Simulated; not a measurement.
# Sr11S12, r2SCAN: a self-consistent calculation at fixed positions

Program: an electronic-structure code (development build), plane waves with its own PAW datasets. The cell is a crystal's, with a point defect. It was generated, and needn't be a real material.

## Input

Lengths are in Å, energies in eV and positions fractional. Keys for the starting density, mixing and convergence are left out.

```yaml
crystal:
  lattice:
    - [0.0, 6.02344453, 6.02344453]
    - [6.02344453, 0.0, 6.02344453]
    - [9.03516679, 9.03516679, 0.0]
  atoms:
    - { symbol: Sr, position: [0.0, 0.0, 0.333333333] }
    - { symbol: Sr, position: [0.0, 0.0, 0.666666667] }
    - { symbol: Sr, position: [0.0, 0.5, 0.0] }
    - { symbol: Sr, position: [0.0, 0.5, 0.333333333] }
    - { symbol: Sr, position: [0.0, 0.5, 0.666666667] }
    - { symbol: Sr, position: [0.5, 0.0, 0.0] }
    - { symbol: Sr, position: [0.5, 0.0, 0.333333333] }
    - { symbol: Sr, position: [0.5, 0.0, 0.666666667] }
    - { symbol: Sr, position: [0.5, 0.5, 0.0] }
    - { symbol: Sr, position: [0.5, 0.5, 0.333333333] }
    - { symbol: Sr, position: [0.5, 0.5, 0.666666667] }
    - { symbol: S, position: [0.25, 0.25, 0.166666667] }
    - { symbol: S, position: [0.25, 0.25, 0.5] }
    - { symbol: S, position: [0.25, 0.25, 0.833333333], spin: 0.3333 }
    - { symbol: S, position: [0.25, 0.75, 0.166666667], spin: 0.3333 }
    - { symbol: S, position: [0.25, 0.75, 0.5] }
    - { symbol: S, position: [0.25, 0.75, 0.833333333], spin: 0.3333 }
    - { symbol: S, position: [0.75, 0.25, 0.166666667], spin: 0.3333 }
    - { symbol: S, position: [0.75, 0.25, 0.5] }
    - { symbol: S, position: [0.75, 0.25, 0.833333333], spin: 0.3333 }
    - { symbol: S, position: [0.75, 0.75, 0.166666667], spin: 0.3333 }
    - { symbol: S, position: [0.75, 0.75, 0.5] }
    - { symbol: S, position: [0.75, 0.75, 0.833333333] }
kpoints:
  mp_grid: { grid: [3, 3, 2], shift: [0.5, 0.5, 0.5] }
magnetization:
  spin_polarized: true
scf:
  occupations: { method: fermi_dirac }
hamiltonian:
  pseudopotentials: { kind: paw }
  xc: r2scan
basis:
  ecutwfc: 500
```

## Result

- Free energy: -50026.9769 eV per cell, -2175.0860 eV per atom (its zero depends on the PAW datasets)
- Energy extrapolated to zero smearing: -50026.7974 eV per cell
- Valence electrons: 182
- k-points at the start of the run: 6
- Spin: collinear
- Total spin moment of the cell: about 1.6 μB

Electrons near each atom are the smooth valence density's integral over a sphere (radii in Å: Sr 1.40, S 1.32). The spheres may overlap, only waves up to 11 Å⁻¹ are summed, and the values aren't ionic charges. The spin moments are the program's own, from other spheres that don't overlap.

| Atom | Electrons | Spin moment, μB |
|---|---|---|
| Sr 1 | 8.02 | 0.00 |
| Sr 2 | 8.02 | 0.00 |
| Sr 3 | 8.02 | 0.00 |
| Sr 4 | 8.02 | 0.00 |
| Sr 5 | 8.02 | 0.00 |
| Sr 6 | 8.02 | 0.00 |
| Sr 7 | 8.02 | 0.00 |
| Sr 8 | 8.02 | 0.00 |
| Sr 9 | 8.02 | 0.00 |
| Sr 10 | 8.03 | 0.01 |
| Sr 11 | 8.03 | 0.01 |
| S 12 | 5.39 | 0.01 |
| S 13 | 5.38 | 0.02 |
| S 14 | 5.28 | 0.20 |
| S 15 | 5.28 | 0.20 |
| S 16 | 5.38 | 0.03 |
| S 17 | 5.28 | 0.20 |
| S 18 | 5.28 | 0.20 |
| S 19 | 5.38 | 0.03 |
| S 20 | 5.28 | 0.20 |
| S 21 | 5.28 | 0.20 |
| S 22 | 5.38 | 0.02 |
| S 23 | 5.39 | 0.01 |

Long-wave Fourier components of the smooth valence density, as its integral over the cell times exp(-iG·r), in electrons:

| h k l | d, Å | Re | Im |
|---|---|---|---|
| 0 0 1 | 10.433 | -9.05 | 0.00 |
| 1 1 1 | 7.377 | -8.34 | 0.00 |
| 0 1 0 | 6.955 | -8.19 | 0.00 |
| 1 0 0 | 6.955 | -8.19 | 0.00 |
| 0 1 1 | 6.955 | -8.19 | 0.00 |
| 1 0 1 | 6.955 | -8.19 | 0.00 |
| 1 1 0 | 6.023 | -7.75 | 0.00 |
| 1 1 2 | 6.023 | -7.73 | 0.00 |
| 0 0 2 | 5.216 | -7.21 | 0.00 |
| 1 0 -1 | 5.061 | -7.04 | 0.00 |
| 0 1 -1 | 5.061 | -7.04 | 0.00 |
| 0 1 2 | 5.061 | -7.08 | 0.00 |
| 1 0 2 | 5.061 | -7.08 | 0.00 |
| 1 -1 0 | 4.259 | -6.28 | 0.00 |

This state isn't known to be the ground state.
